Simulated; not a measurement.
# Rh2IrNdB, r2SCAN: a self-consistent calculation at fixed positions

Program: an electronic-structure code (development build), plane waves with its own PAW datasets. The cell is a crystal's, with a point defect. It was generated, and needn't be a real material.

## Input

Lengths are in Å, energies in eV and positions fractional. Keys for the starting density, mixing and convergence are left out.

```yaml
crystal:
  lattice:
    - [4.219914, -0.070916, 0.007395]
    - [-0.070916, 4.236019, -0.053275]
    - [0.007395, -0.053275, 4.254004]
  atoms:
    - { symbol: Rh, position: [0.950093, 0.49572, 0.515581] }
    - { symbol: Ir, position: [0.516365, 0.989528, 0.504419] }
    - { symbol: Rh, position: [0.507415, 0.463356, 0.019734] }
    - { symbol: Nd, position: [0.0063, 0.011311, 0.982922] }
    - { symbol: B, position: [0.523572, 0.487934, 0.478898] }
kpoints:
  mp_grid: { grid: [4, 4, 4], shift: [0.0, 0.0, 0.0] }
magnetization:
  spin_polarized: false
scf:
  occupations: { method: fermi_dirac, width: 0.0661 }
  lower_state_search: standard
hamiltonian:
  pseudopotentials: { kind: paw }
  xc: r2scan
basis:
  ecutwfc: 500
```

## Result

- Free energy: -32280.8518 eV per cell, -6456.1704 eV per atom (its zero depends on the PAW datasets)
- Energy extrapolated to zero smearing: -32280.7432 eV per cell
- Valence electrons: 68
- k-points at the start of the run: 36
- Spin: not polarised

Electrons near each atom are the smooth valence density's integral over a sphere (radii in Å: Rh 1.40, Ir 1.40, Nd 1.40, B 1.15). The spheres may overlap, only waves up to 11 Å⁻¹ are summed, and the values aren't ionic charges.

| Atom | Electrons |
|---|---|
| Rh 1 | 16.66 |
| Ir 2 | 16.18 |
| Rh 3 | 16.53 |
| Nd 4 | 11.65 |
| B 5 | 3.78 |

Long-wave Fourier components of the smooth valence density, as its integral over the cell times exp(-iG·r), in electrons:

| h k l | d, Å | Re | Im |
|---|---|---|---|
| 0 0 1 | 4.253 | -5.75 | 0.73 |
| 0 1 0 | 4.233 | -6.29 | -3.39 |
| 1 0 0 | 4.218 | -6.23 | 6.03 |
| 1 -1 0 | 3.039 | -2.00 | -4.49 |
| 0 1 -1 | 3.038 | -1.61 | -4.69 |
| 1 0 1 | 2.999 | -3.36 | -1.37 |
| 1 0 -1 | 2.991 | -2.89 | -7.29 |
| 0 1 1 | 2.963 | -2.17 | -1.72 |
| 1 1 0 | 2.939 | -1.77 | -2.09 |
| 1 -1 1 | 2.497 | 28.9 | -2.59 |
| 1 -1 -1 | 2.450 | 28.4 | 0.93 |
| 1 1 -1 | 2.436 | 27.6 | 5.54 |
| 1 1 1 | 2.401 | 28.2 | 2.03 |
| 0 0 2 | 2.127 | 24.6 | -2.63 |

This state isn't known to be the ground state.
